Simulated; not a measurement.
# IrSi2, PBEsol: a self-consistent calculation at fixed positions

Program: an electronic-structure code (development build), plane waves with its own PAW datasets. The system is an isolated atom, molecule or cluster in a periodic box.

## Input

Lengths are in Å, energies in eV and positions fractional. Keys for the starting density, mixing and convergence are left out.

```yaml
crystal:
  lattice:
    - [14.685977, 0.0, 0.0]
    - [0.0, 14.685977, 0.0]
    - [0.0, 0.0, 14.685977]
  atoms:
    - { symbol: Ir, position: [0.5, 0.5, 0.5] }
    - { symbol: Si, position: [0.42714824, 0.607918824, 0.59698175] }
    - { symbol: Si, position: [0.42714824, 0.392081176, 0.59698175] }
kpoints:
  mp_grid: { grid: [1, 1, 1], shift: [0.0, 0.0, 0.0] }
magnetization:
  spin_polarized: false
scf:
  occupations: { method: fermi_dirac, width: 0.0363 }
  lower_state_search: "off"
hamiltonian:
  pseudopotentials: { kind: paw }
  xc: pbesol
basis:
  ecutwfc: 420
```

## Result

- Free energy: -13033.6045 eV per cell, -4344.5348 eV per atom (its zero depends on the PAW datasets)
- Energy extrapolated to zero smearing: -13033.5704 eV per cell
- Valence electrons: 25
- k-points at the start of the run: 1
- Spin: not polarised

Electrons near each atom are the smooth valence density's integral over a sphere (radii in Å: Ir 1.40, Si 1.40). The spheres may overlap, only waves up to 11 Å⁻¹ are summed, and the values aren't ionic charges.

| Atom | Electrons |
|---|---|
| Ir 1 | 15.77 |
| Si 2 | 2.83 |
| Si 3 | 2.83 |

Long-wave Fourier components of the smooth valence density, as its integral over the cell times exp(-iG·r), in electrons:

| h k l | d, Å | Re | Im |
|---|---|---|---|
| 0 0 1 | 14.686 | -22.8 | 4.30 |
| 0 1 0 | 14.686 | -22.5 | 0.00 |
| 1 0 0 | 14.686 | -23.3 | -3.33 |
| 0 1 1 | 10.385 | 20.8 | -3.17 |
| 0 1 -1 | 10.385 | 20.8 | 3.17 |
| 1 0 1 | 10.385 | 23.2 | -1.08 |
| 1 0 -1 | 10.385 | 19.7 | 6.23 |
| 1 1 0 | 10.385 | 21.2 | 2.45 |
| 1 -1 0 | 10.385 | 21.2 | 2.45 |
| 1 1 1 | 8.479 | -20.9 | 0.79 |
| 1 1 -1 | 8.479 | -18.4 | -4.61 |
| 1 -1 1 | 8.479 | -20.9 | 0.79 |
| 1 -1 -1 | 8.479 | -18.4 | -4.61 |
| 0 0 2 | 7.343 | 17.6 | -5.99 |

This state isn't known to be the ground state.
